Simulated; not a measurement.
# TbP, HSE06: a self-consistent calculation at fixed positions

Program: an electronic-structure code (development build), plane waves with its own PAW datasets. The cell matches entry 9008736 of the Crystallography Open Database, at 1.009 times its volume per atom.

## Input

Lengths are in Å, energies in eV and positions fractional. Keys for the starting density, mixing and convergence are left out.

```yaml
crystal:
  lattice:
    - [0.0, 2.852252, 2.852252]
    - [2.852252, 0.0, 2.852252]
    - [2.852252, 2.852252, 0.0]
  atoms:
    - { symbol: Tb, position: [0.0, 0.0, 0.0], spin: 6.0 }
    - { symbol: P, position: [0.5, 0.5, 0.5], spin: 0.0 }
kpoints:
  mp_grid: { grid: [3, 3, 3], shift: [0, 0, 0] }
magnetization:
  spin_polarized: true
scf:
  occupations: { method: fermi_dirac }
hamiltonian:
  pseudopotentials: { kind: paw }
  xc: hse06
basis:
  ecutwfc: 420
```

## Result

The hybrid ran on the mesh above. Its free energy and density were then corrected to a 6×6×6 mesh, by adding the change that a PBE run showed between the two meshes.

- Free energy: -10705.1404 eV per cell, -5352.5702 eV per atom (its zero depends on the PAW datasets)
- Valence electrons: 24
- k-points at the start of the run: 4
- Spin: collinear
- Total spin moment of the cell: about 5.9 μB

Electrons near each atom are the smooth valence density's integral over a sphere (radii in Å: Tb 1.40, P 1.39). The spheres may overlap, only waves up to 11 Å⁻¹ are summed, and the values aren't ionic charges. The spin moments are the program's own, from other spheres that don't overlap.

| Atom | Electrons | Spin moment, μB |
|---|---|---|
| Tb 1 | 16.64 | 6.04 |
| P 2 | 4.66 | -0.13 |

Long-wave Fourier components of the smooth valence density, as its integral over the cell times exp(-iG·r), in electrons:

| h k l | d, Å | Re | Im |
|---|---|---|---|
| 0 0 1 | 3.293 | 10.0 | 0.00 |
| 0 1 0 | 3.293 | 10.0 | 0.00 |
| 1 0 0 | 3.293 | 10.0 | 0.00 |
| 1 1 1 | 3.293 | 10.0 | 0.00 |
| 0 1 1 | 2.852 | 12.7 | 0.00 |
| 1 0 1 | 2.852 | 12.7 | 0.00 |
| 1 1 0 | 2.852 | 12.7 | 0.00 |
| 0 1 -1 | 2.017 | 7.99 | 0.00 |
| 1 0 -1 | 2.017 | 7.99 | 0.00 |
| 1 1 2 | 2.017 | 7.99 | 0.00 |
| 1 2 1 | 2.017 | 7.99 | 0.00 |
| 1 -1 0 | 2.017 | 7.99 | 0.00 |
| 2 1 1 | 2.017 | 7.99 | 0.00 |
| 0 1 2 | 1.720 | 6.15 | 0.00 |

This state isn't known to be the ground state. A hybrid can settle in a wrong state on a partly filled d or f shell, so these values are doubtful.
